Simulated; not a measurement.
# Fe4Pt3PdSb4, a composed functional: a self-consistent calculation at fixed positions

Program: an electronic-structure code (development build), plane waves with its own PAW datasets. The cell is a crystal's, with a point defect. It was generated, and needn't be a real material.

## Input

Lengths are in Å, energies in eV and positions fractional. Keys for the starting density, mixing and convergence are left out.

```yaml
crystal:
  lattice:
    - [6.615589, -0.011983, 0.011827]
    - [-0.007332, 4.037903, -0.002075]
    - [0.0135, -0.003871, 7.547875]
  atoms:
    - { symbol: Fe, position: [0.14828, 0.310819, 0.564194] }
    - { symbol: Fe, position: [0.361155, 0.787047, 0.066606] }
    - { symbol: Fe, position: [0.687211, 0.171996, 0.947853] }
    - { symbol: Fe, position: [0.806076, 0.684298, 0.429575] }
    - { symbol: Pt, position: [0.996454, 0.237538, 0.177017] }
    - { symbol: Pd, position: [0.501716, 0.719902, 0.647075] }
    - { symbol: Pt, position: [0.54948, 0.259667, 0.334789] }
    - { symbol: Pt, position: [0.989017, 0.685034, 0.820519] }
    - { symbol: Sb, position: [0.789409, 0.214019, 0.632743] }
    - { symbol: Sb, position: [0.686589, 0.751478, 0.118077] }
    - { symbol: Sb, position: [0.28891, 0.317919, 0.851164] }
    - { symbol: Sb, position: [0.274693, 0.794558, 0.369385] }
kpoints:
  mp_grid: { grid: [3, 5, 3], shift: [0.5, 0.0, 0.5] }
magnetization:
  spin_polarized: false
scf:
  occupations: { method: fermi_dirac }
  lower_state_search: "off"
hamiltonian:
  pseudopotentials: { kind: paw }
  xc:
    exchange: { pbe: { weight: 1.0, kappa: 1.112, mu: 0.1542 } }
    correlation: lyp
basis:
  ecutwfc: 420
```

## Result

- Free energy: -87674.2533 eV per cell, -7306.1878 eV per atom (its zero depends on the PAW datasets)
- Energy extrapolated to zero smearing: -87674.0063 eV per cell
- Valence electrons: 196
- k-points at the start of the run: 23
- Spin: not polarised

Electrons near each atom are the smooth valence density's integral over a sphere (radii in Å: Fe 1.40, Pt 1.40, Pd 1.40, Sb 1.40). The spheres may overlap, only waves up to 11 Å⁻¹ are summed, and the values aren't ionic charges.

| Atom | Electrons |
|---|---|
| Fe 1 | 15.91 |
| Fe 2 | 16.11 |
| Fe 3 | 16.13 |
| Fe 4 | 15.87 |
| Pt 5 | 16.80 |
| Pd 6 | 17.41 |
| Pt 7 | 17.12 |
| Pt 8 | 17.00 |
| Sb 9 | 13.49 |
| Sb 10 | 13.82 |
| Sb 11 | 13.42 |
| Sb 12 | 13.39 |

Long-wave Fourier components of the smooth valence density, as its integral over the cell times exp(-iG·r), in electrons:

| h k l | d, Å | Re | Im |
|---|---|---|---|
| 0 0 1 | 7.548 | -3.77 | -0.74 |
| 1 0 0 | 6.615 | -7.83 | 10.0 |
| 1 0 1 | 4.984 | 2.16 | 8.18 |
| 1 0 -1 | 4.966 | -6.30 | -6.97 |
| 0 1 0 | 4.038 | -7.66 | 1.11 |
| 0 0 2 | 3.774 | 5.86 | -3.50 |
| 0 1 -1 | 3.562 | 7.50 | 10.4 |
| 0 1 1 | 3.559 | 15.6 | -8.44 |
| 1 -1 0 | 3.452 | -11.7 | 19.3 |
| 1 1 0 | 3.441 | -4.81 | -8.82 |
| 2 0 0 | 3.308 | -10.3 | -0.30 |
| 1 0 2 | 3.283 | -3.64 | 4.60 |
| 1 0 -2 | 3.273 | -9.95 | 3.36 |
| 1 -1 1 | 3.143 | -19.7 | 6.44 |

This state isn't known to be the ground state.
